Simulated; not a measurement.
# Ag2AsRbGa4, PBE: a self-consistent calculation at fixed positions

Program: an electronic-structure code (development build), plane waves with its own PAW datasets. The cell is a known structure type with other elements put in, then strained and with its atoms displaced. It was generated, and needn't be a real material.

## Input

Lengths are in Å, energies in eV and positions fractional. Keys for the starting density, mixing and convergence are left out.

```yaml
crystal:
  lattice:
    - [-3.319991, 3.385353, 4.079729]
    - [3.285977, -3.332132, 4.007009]
    - [3.311508, 3.32365, -4.035364]
  atoms:
    - { symbol: Ag, position: [0.241085, 0.743853, 0.488869] }
    - { symbol: Ag, position: [0.746257, 0.238266, 0.50073] }
    - { symbol: As, position: [0.990686, 0.006942, 0.995197] }
    - { symbol: Rb, position: [0.486112, 0.501141, 0.000451] }
    - { symbol: Ga, position: [0.030092, 0.695559, 0.008347] }
    - { symbol: Ga, position: [0.297745, 0.311298, 0.332751] }
    - { symbol: Ga, position: [0.686031, 0.018856, 0.977005] }
    - { symbol: Ga, position: [0.981708, 0.97883, 0.668747] }
kpoints:
  mp_grid: { grid: [4, 4, 4], shift: [0.5, 0.5, 0.5] }
magnetization:
  spin_polarized: false
scf:
  occupations: { method: fermi_dirac, width: 0.1196 }
  lower_state_search: "off"
hamiltonian:
  pseudopotentials: { kind: paw }
  xc: pbe
basis:
  ecutwfc: 420
```

## Result

- Free energy: -38426.3906 eV per cell, -4803.2988 eV per atom (its zero depends on the PAW datasets)
- Energy extrapolated to zero smearing: -38426.3046 eV per cell
- Valence electrons: 114
- k-points at the start of the run: 32
- Spin: not polarised

Electrons near each atom are the smooth valence density's integral over a sphere (radii in Å: Ag 1.40, As 1.40, Rb 1.40, Ga 1.40). The spheres may overlap, only waves up to 11 Å⁻¹ are summed, and the values aren't ionic charges.

| Atom | Electrons |
|---|---|
| Ag 1 | 18.15 |
| Ag 2 | 18.05 |
| As 3 | 16.20 |
| Rb 4 | 7.51 |
| Ga 5 | 12.47 |
| Ga 6 | 12.62 |
| Ga 7 | 12.78 |
| Ga 8 | 12.67 |

Long-wave Fourier components of the smooth valence density, as its integral over the cell times exp(-iG·r), in electrons:

| h k l | d, Å | Re | Im |
|---|---|---|---|
| 1 0 0 | 5.197 | 21.3 | -1.02 |
| 1 0 -1 | 5.133 | 21.8 | 1.19 |
| 0 1 -1 | 5.130 | 17.9 | -2.44 |
| 0 1 0 | 5.091 | 21.1 | -0.16 |
| 1 -1 0 | 4.710 | -2.30 | 3.19 |
| 0 0 1 | 4.698 | -2.09 | 0.38 |
| 1 1 -1 | 4.043 | -20.6 | -1.43 |
| 1 -1 1 | 3.354 | 22.7 | 1.60 |
| 1 -1 -1 | 3.299 | 24.1 | -0.08 |
| 2 0 -1 | 3.091 | 38.4 | -23.8 |
| 1 1 0 | 3.069 | 37.9 | 28.9 |
| 1 1 -2 | 3.060 | 39.8 | 28.3 |
| 0 2 -1 | 3.045 | 37.0 | -26.5 |
| 2 -1 0 | 2.821 | 0.45 | -20.4 |

This state isn't known to be the ground state.
